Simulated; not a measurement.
# NaErSe2, PBE: a self-consistent calculation at fixed positions

Program: an electronic-structure code (development build), plane waves with its own PAW datasets. The cell is a known structure type with other elements put in, then strained and with its atoms displaced. It was generated, and needn't be a real material.

## Input

Lengths are in Å, energies in eV and positions fractional. Keys for the starting density, mixing and convergence are left out.

```yaml
crystal:
  lattice:
    - [2.016062, 3.482546, 0.005777]
    - [-1.998166, 3.472214, 0.01126]
    - [-0.015622, -2.300925, 7.007611]
  atoms:
    - { symbol: Na, position: [0.013656, 0.978669, 0.017896] }
    - { symbol: Er, position: [0.491535, 0.522945, 0.487221] }
    - { symbol: Se, position: [0.227351, 0.21833, 0.703002] }
    - { symbol: Se, position: [0.824847, 0.717183, 0.332643] }
kpoints:
  mp_grid: { grid: [5, 5, 3], shift: [0.0, 0.0, 0.5] }
magnetization:
  spin_polarized: false
scf:
  occupations: { method: fermi_dirac }
  lower_state_search: "off"
hamiltonian:
  pseudopotentials: { kind: paw }
  xc: pbe
basis:
  ecutwfc: 420
```

## Result

- Free energy: -24515.2349 eV per cell, -6128.8087 eV per atom (its zero depends on the PAW datasets)
- Energy extrapolated to zero smearing: -24514.9831 eV per cell
- Valence electrons: 63
- k-points at the start of the run: 38
- Spin: not polarised

Electrons near each atom are the smooth valence density's integral over a sphere (radii in Å: Na 1.40, Er 1.40, Se 1.40). The spheres may overlap, only waves up to 11 Å⁻¹ are summed, and the values aren't ionic charges.

| Atom | Electrons |
|---|---|
| Na 1 | 8.18 |
| Er 2 | 20.34 |
| Se 3 | 15.11 |
| Se 4 | 15.36 |

Long-wave Fourier components of the smooth valence density, as its integral over the cell times exp(-iG·r), in electrons:

| h k l | d, Å | Re | Im |
|---|---|---|---|
| 0 0 1 | 7.013 | -23.4 | -1.18 |
| 0 0 2 | 3.507 | 6.45 | 4.68 |
| 1 0 0 | 3.438 | -1.67 | -2.60 |
| 1 1 -1 | 3.428 | -6.14 | 4.16 |
| 0 1 0 | 3.425 | -8.73 | 3.22 |
| 1 0 -1 | 3.308 | -0.79 | 0.99 |
| 1 1 0 | 3.307 | 0.07 | -1.94 |
| 0 1 -1 | 3.290 | 1.45 | -8.36 |
| 1 0 1 | 2.905 | 36.1 | -3.82 |
| 0 1 1 | 2.902 | 40.4 | 1.01 |
| 1 1 -2 | 2.894 | 38.0 | 3.07 |
| 1 1 1 | 2.687 | 6.00 | -1.19 |
| 1 0 -2 | 2.684 | 2.71 | 2.88 |
| 0 1 -2 | 2.670 | 6.51 | 12.4 |

This state isn't known to be the ground state.
